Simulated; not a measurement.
# Cs3Cd3Ce3, PBE: a self-consistent calculation at fixed positions

Program: an electronic-structure code (development build), plane waves with its own PAW datasets. The cell is a known structure type with other elements put in, at an estimated volume. It was generated, and needn't be a real material.

## Input

Lengths are in Å, energies in eV and positions fractional. Keys for the starting density, mixing and convergence are left out.

```yaml
crystal:
  lattice:
    - [8.81507545, 0.0, 0.0]
    - [-4.40753773, 7.63407957, 0.0]
    - [0.0, 0.0, 4.61645549]
  atoms:
    - { symbol: Cs, position: [0.0, 0.0, 0.0] }
    - { symbol: Cd, position: [0.7487, 0.0, 0.5] }
    - { symbol: Cd, position: [0.2513, 0.2513, 0.5] }
    - { symbol: Cd, position: [0.0, 0.7487, 0.5] }
    - { symbol: Cs, position: [0.3333, 0.6667, 0.5] }
    - { symbol: Cs, position: [0.6667, 0.3333, 0.5] }
    - { symbol: Ce, position: [0.40834, 0.0, 0.0], spin: 1.0 }
    - { symbol: Ce, position: [0.59166, 0.59166, 0.0], spin: 1.0 }
    - { symbol: Ce, position: [0.0, 0.40834, 0.0], spin: 1.0 }
kpoints:
  mp_grid: { grid: [3, 3, 4], shift: [0.0, 0.0, 0.0] }
magnetization:
  spin_polarized: true
scf:
  occupations: { method: gaussian, width: 0.1693 }
hamiltonian:
  pseudopotentials: { kind: paw }
  xc: pbe
basis:
  ecutwfc: 420
```

## Result

- Free energy: -61496.0643 eV per cell, -6832.8960 eV per atom (its zero depends on the PAW datasets)
- Energy extrapolated to zero smearing: -61495.8432 eV per cell
- Valence electrons: 123
- k-points at the start of the run: 19 (the crystal's symmetry wasn't imposed)
- Spin: collinear
- Total spin moment of the cell: about 4.8 μB

Electrons near each atom are the smooth valence density's integral over a sphere (radii in Å: Cs 1.40, Cd 1.40, Ce 1.40). The spheres may overlap, only waves up to 11 Å⁻¹ are summed, and the values aren't ionic charges. The spin moments are the program's own, from other spheres that don't overlap.

| Atom | Electrons | Spin moment, μB |
|---|---|---|
| Cs 1 | 6.79 | 0.00 |
| Cd 2 | 18.72 | 0.01 |
| Cd 3 | 18.72 | 0.01 |
| Cd 4 | 18.72 | 0.01 |
| Cs 5 | 6.77 | 0.05 |
| Cs 6 | 6.77 | 0.05 |
| Ce 7 | 9.31 | 1.31 |
| Ce 8 | 9.32 | 1.31 |
| Ce 9 | 9.31 | 1.31 |

Long-wave Fourier components of the smooth valence density, as its integral over the cell times exp(-iG·r), in electrons:

| h k l | d, Å | Re | Im |
|---|---|---|---|
| 0 1 0 | 7.634 | 11.5 | 0.00 |
| 1 -1 0 | 7.634 | 11.5 | 0.00 |
| 1 0 0 | 7.634 | 11.5 | 0.00 |
| 0 0 1 | 4.617 | -32.5 | 0.00 |
| 1 -2 0 | 4.407 | -10.7 | 18.5 |
| 1 1 0 | 4.407 | -10.7 | 18.5 |
| 2 -1 0 | 4.407 | -10.7 | -18.5 |
| 0 1 1 | 3.950 | -10.9 | 0.00 |
| 0 1 -1 | 3.950 | -10.9 | 0.00 |
| 1 -1 1 | 3.950 | -10.9 | 0.00 |
| 1 -1 -1 | 3.950 | -10.9 | 0.00 |
| 1 0 1 | 3.950 | -10.9 | 0.00 |
| 1 0 -1 | 3.950 | -10.9 | 0.00 |
| 0 2 0 | 3.817 | -3.99 | 0.00 |

This state isn't known to be the ground state. An open f shell has many self-consistent states, and a run often ends in a higher one.
